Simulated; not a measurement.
# Zn5Y, r2SCAN: a self-consistent calculation at fixed positions

Program: an electronic-structure code (development build), plane waves with its own PAW datasets. The cell is strained, with displaced atoms. It was generated, and needn't be a real material.

## Input

Lengths are in Å, energies in eV and positions fractional. Keys for the starting density, mixing and convergence are left out.

```yaml
crystal:
  lattice:
    - [2.673234, 4.55956, -0.023544]
    - [-2.63207, 4.535794, 0.077697]
    - [-0.085562, 0.026423, 4.362206]
  atoms:
    - { symbol: Zn, position: [0.561695, 0.487099, 0.549015] }
    - { symbol: Zn, position: [0.554855, 0.93417, 0.471643] }
    - { symbol: Zn, position: [0.922083, 0.481406, 0.473114] }
    - { symbol: Zn, position: [0.266703, 0.343597, 0.914643] }
    - { symbol: Zn, position: [0.721607, 0.660013, 0.035252] }
    - { symbol: "Y", position: [0.005332, 0.929774, 0.969881] }
kpoints:
  mp_grid: { grid: [4, 4, 4], shift: [0.5, 0.5, 0.0] }
magnetization:
  spin_polarized: false
scf:
  occupations: { method: fermi_dirac }
  lower_state_search: "off"
hamiltonian:
  pseudopotentials: { kind: paw }
  xc: r2scan
basis:
  ecutwfc: 500
```

## Result

- Free energy: -20485.9997 eV per cell, -3414.3333 eV per atom (its zero depends on the PAW datasets)
- Energy extrapolated to zero smearing: -20485.9596 eV per cell
- Valence electrons: 71
- k-points at the start of the run: 32
- Spin: not polarised

Electrons near each atom are the smooth valence density's integral over a sphere (radii in Å: Zn 1.40, Y 1.40). The spheres may overlap, only waves up to 11 Å⁻¹ are summed, and the values aren't ionic charges.

| Atom | Electrons |
|---|---|
| Zn 1 | 11.86 |
| Zn 2 | 11.58 |
| Zn 3 | 12.22 |
| Zn 4 | 11.38 |
| Zn 5 | 11.83 |
| Y 6 | 8.87 |

Long-wave Fourier components of the smooth valence density, as its integral over the cell times exp(-iG·r), in electrons:

| h k l | d, Å | Re | Im |
|---|---|---|---|
| 1 0 0 | 4.599 | -5.22 | 11.7 |
| 0 1 0 | 4.562 | -15.1 | 5.46 |
| 1 1 0 | 4.547 | -17.0 | -6.84 |
| 0 0 1 | 4.359 | -3.70 | 3.88 |
| 0 1 1 | 3.216 | 10.8 | -1.55 |
| 1 0 -1 | 3.208 | 4.77 | -8.08 |
| 1 1 1 | 3.166 | -4.10 | 13.5 |
| 1 1 -1 | 3.128 | 5.22 | 4.98 |
| 1 0 1 | 3.122 | 17.7 | -10.7 |
| 0 1 -1 | 3.091 | -0.51 | 4.53 |
| 1 -1 0 | 2.651 | 12.2 | -2.34 |
| 2 1 0 | 2.642 | 13.9 | -1.74 |
| 1 2 0 | 2.621 | 9.15 | 6.64 |
| 1 -1 -1 | 2.305 | 21.1 | -6.88 |

This state isn't known to be the ground state.
